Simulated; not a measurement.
# Pb4As2O6Cl4, PBE: a self-consistent calculation at fixed positions

Program: an electronic-structure code (development build), plane waves with its own PAW datasets. The cell is disordered. It was generated, and needn't be a real material.

## Input

Lengths are in Å, energies in eV and positions fractional. Keys for the starting density, mixing and convergence are left out.

```yaml
crystal:
  lattice:
    - [5.019006, -1.08294, 0.307415]
    - [0.043453, 8.36849, -0.234777]
    - [1.092116, 0.765965, 8.159304]
  atoms:
    - { symbol: Pb, position: [0.453935, 0.060142, 0.472501] }
    - { symbol: Pb, position: [0.211946, 0.660357, 0.614541] }
    - { symbol: Pb, position: [0.778331, 0.18466, 0.097403] }
    - { symbol: Pb, position: [0.914963, 0.121374, 0.711645] }
    - { symbol: As, position: [0.627215, 0.427285, 0.564123] }
    - { symbol: As, position: [0.982377, 0.851385, 0.044227] }
    - { symbol: O, position: [0.381935, 0.631666, 0.052672] }
    - { symbol: O, position: [0.165242, 0.394956, 0.856078] }
    - { symbol: O, position: [0.388942, 0.930379, 0.800281] }
    - { symbol: O, position: [0.912978, 0.523728, 0.021624] }
    - { symbol: O, position: [0.473298, 0.536047, 0.286568] }
    - { symbol: O, position: [0.498485, 0.266167, 0.854047] }
    - { symbol: Cl, position: [0.903252, 0.872844, 0.427075] }
    - { symbol: Cl, position: [0.098233, 0.293286, 0.362555] }
    - { symbol: Cl, position: [0.014627, 0.602089, 0.290065] }
    - { symbol: Cl, position: [0.692323, 0.737306, 0.791666] }
kpoints:
  mp_grid: { grid: [4, 3, 3], shift: [0.5, 0.5, 0.5] }
magnetization:
  spin_polarized: false
scf:
  occupations: { method: methfessel_paxton, width: 0.0978 }
  lower_state_search: "off"
hamiltonian:
  pseudopotentials: { kind: paw }
  xc: pbe
basis:
  ecutwfc: 420
```

## Result

- Free energy: -65037.1091 eV per cell, -4064.8193 eV per atom (its zero depends on the PAW datasets)
- Energy extrapolated to zero smearing: -65037.1099 eV per cell
- Valence electrons: 150
- k-points at the start of the run: 18
- Spin: not polarised

Electrons near each atom are the smooth valence density's integral over a sphere (radii in Å: Pb 1.40, As 1.40, O 0.95, Cl 1.28). The spheres may overlap, only waves up to 11 Å⁻¹ are summed, and the values aren't ionic charges.

| Atom | Electrons |
|---|---|
| Pb 1 | 11.86 |
| Pb 2 | 11.75 |
| Pb 3 | 11.76 |
| Pb 4 | 11.78 |
| As 5 | 13.48 |
| As 6 | 13.30 |
| O 7 | 5.15 |
| O 8 | 5.23 |
| O 9 | 5.32 |
| O 10 | 5.19 |
| O 11 | 5.21 |
| O 12 | 5.27 |
| Cl 13 | 6.17 |
| Cl 14 | 6.12 |
| Cl 15 | 6.02 |
| Cl 16 | 6.06 |

Long-wave Fourier components of the smooth valence density, as its integral over the cell times exp(-iG·r), in electrons:

| h k l | d, Å | Re | Im |
|---|---|---|---|
| 0 1 0 | 8.146 | -3.42 | -1.03 |
| 0 0 1 | 8.105 | -4.84 | 11.5 |
| 0 1 1 | 6.071 | 5.84 | 10.4 |
| 0 1 -1 | 5.468 | 0.49 | 1.39 |
| 1 0 0 | 4.944 | 7.68 | 7.53 |
| 1 -1 0 | 4.716 | -6.96 | -3.01 |
| 1 0 1 | 4.621 | 20.2 | -1.24 |
| 1 -1 1 | 4.301 | -0.53 | 6.40 |
| 0 2 0 | 4.073 | 1.52 | -8.10 |
| 0 0 2 | 4.053 | 14.6 | -9.92 |
| 1 0 -1 | 3.909 | 13.6 | 13.1 |
| 1 -1 -1 | 3.883 | 5.17 | 8.39 |
| 1 1 0 | 3.864 | 20.3 | 15.8 |
| 0 2 1 | 3.802 | -17.9 | 2.40 |

This state isn't known to be the ground state.
